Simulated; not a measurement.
# Zn13Co, a composed functional: a self-consistent calculation at fixed positions

Program: an electronic-structure code (development build), plane waves with its own PAW datasets. The cell is strained, with displaced atoms. It was generated, and needn't be a real material.

## Input

Lengths are in Å, energies in eV and positions fractional. Keys for the starting density, mixing and convergence are left out.

```yaml
crystal:
  lattice:
    - [3.744322, 3.826762, 3.9574]
    - [3.624169, -3.85562, 4.094701]
    - [2.943524, 0.120518, -3.969358]
  atoms:
    - { symbol: Zn, position: [0.367015, 0.778105, 0.320038] }
    - { symbol: Zn, position: [0.230372, 0.626373, 0.67532] }
    - { symbol: Zn, position: [0.604009, 0.242118, 0.710724] }
    - { symbol: Zn, position: [0.787143, 0.371034, 0.347041] }
    - { symbol: Co, position: [0.997435, 0.998118, 0.49801] }
    - { symbol: Zn, position: [0.370685, 0.006231, 0.822554] }
    - { symbol: Zn, position: [0.001368, 0.65183, 0.201718] }
    - { symbol: Zn, position: [0.645281, 0.003639, 0.20426] }
    - { symbol: Zn, position: [0.994496, 0.367605, 0.811605] }
    - { symbol: Zn, position: [0.216468, 0.233146, 0.337921] }
    - { symbol: Zn, position: [0.79146, 0.786304, 0.628738] }
    - { symbol: Zn, position: [0.629894, 0.606278, 0.943328] }
    - { symbol: Zn, position: [0.392419, 0.370207, 0.068608] }
    - { symbol: Zn, position: [0.010822, 0.9983, 0.023077] }
kpoints:
  mp_grid: { grid: [3, 3, 4], shift: [0.0, 0.5, 0.5] }
magnetization:
  spin_polarized: false
scf:
  occupations: { method: fermi_dirac }
  lower_state_search: "off"
hamiltonian:
  pseudopotentials: { kind: paw }
  xc: { exchange: pbe, correlation: lda }
basis:
  ecutwfc: 420
```

## Result

- Free energy: -48733.0584 eV per cell, -3480.9327 eV per atom (its zero depends on the PAW datasets)
- Energy extrapolated to zero smearing: -48732.9898 eV per cell
- Valence electrons: 173
- k-points at the start of the run: 18
- Spin: not polarised

Electrons near each atom are the smooth valence density's integral over a sphere (radii in Å: Zn 1.40, Co 1.39). The spheres may overlap, only waves up to 11 Å⁻¹ are summed, and the values aren't ionic charges.

| Atom | Electrons |
|---|---|
| Zn 1 | 11.36 |
| Zn 2 | 11.28 |
| Zn 3 | 11.40 |
| Zn 4 | 11.33 |
| Co 5 | 16.84 |
| Zn 6 | 11.36 |
| Zn 7 | 11.50 |
| Zn 8 | 11.44 |
| Zn 9 | 11.42 |
| Zn 10 | 11.38 |
| Zn 11 | 11.37 |
| Zn 12 | 11.45 |
| Zn 13 | 11.58 |
| Zn 14 | 11.50 |

Long-wave Fourier components of the smooth valence density, as its integral over the cell times exp(-iG·r), in electrons:

| h k l | d, Å | Re | Im |
|---|---|---|---|
| 1 0 0 | 6.252 | 11.3 | -0.16 |
| 0 1 0 | 6.228 | 9.73 | -1.22 |
| 1 1 0 | 5.357 | 6.44 | 3.01 |
| 0 0 1 | 4.847 | -1.47 | -3.21 |
| 0 1 -1 | 4.137 | -11.5 | 0.00 |
| 1 1 -1 | 3.992 | -12.2 | -1.23 |
| 1 0 -1 | 3.972 | -13.3 | 2.07 |
| 1 -1 0 | 3.838 | 6.99 | -4.63 |
| 1 0 1 | 3.704 | -18.0 | -4.95 |
| 0 1 1 | 3.575 | -10.3 | -7.06 |
| 1 1 1 | 3.296 | -8.88 | -1.50 |
| 2 1 0 | 3.243 | 8.03 | -3.04 |
| 1 2 0 | 3.233 | 5.55 | 4.24 |
| 2 0 0 | 3.126 | 7.45 | 2.60 |

This state isn't known to be the ground state.
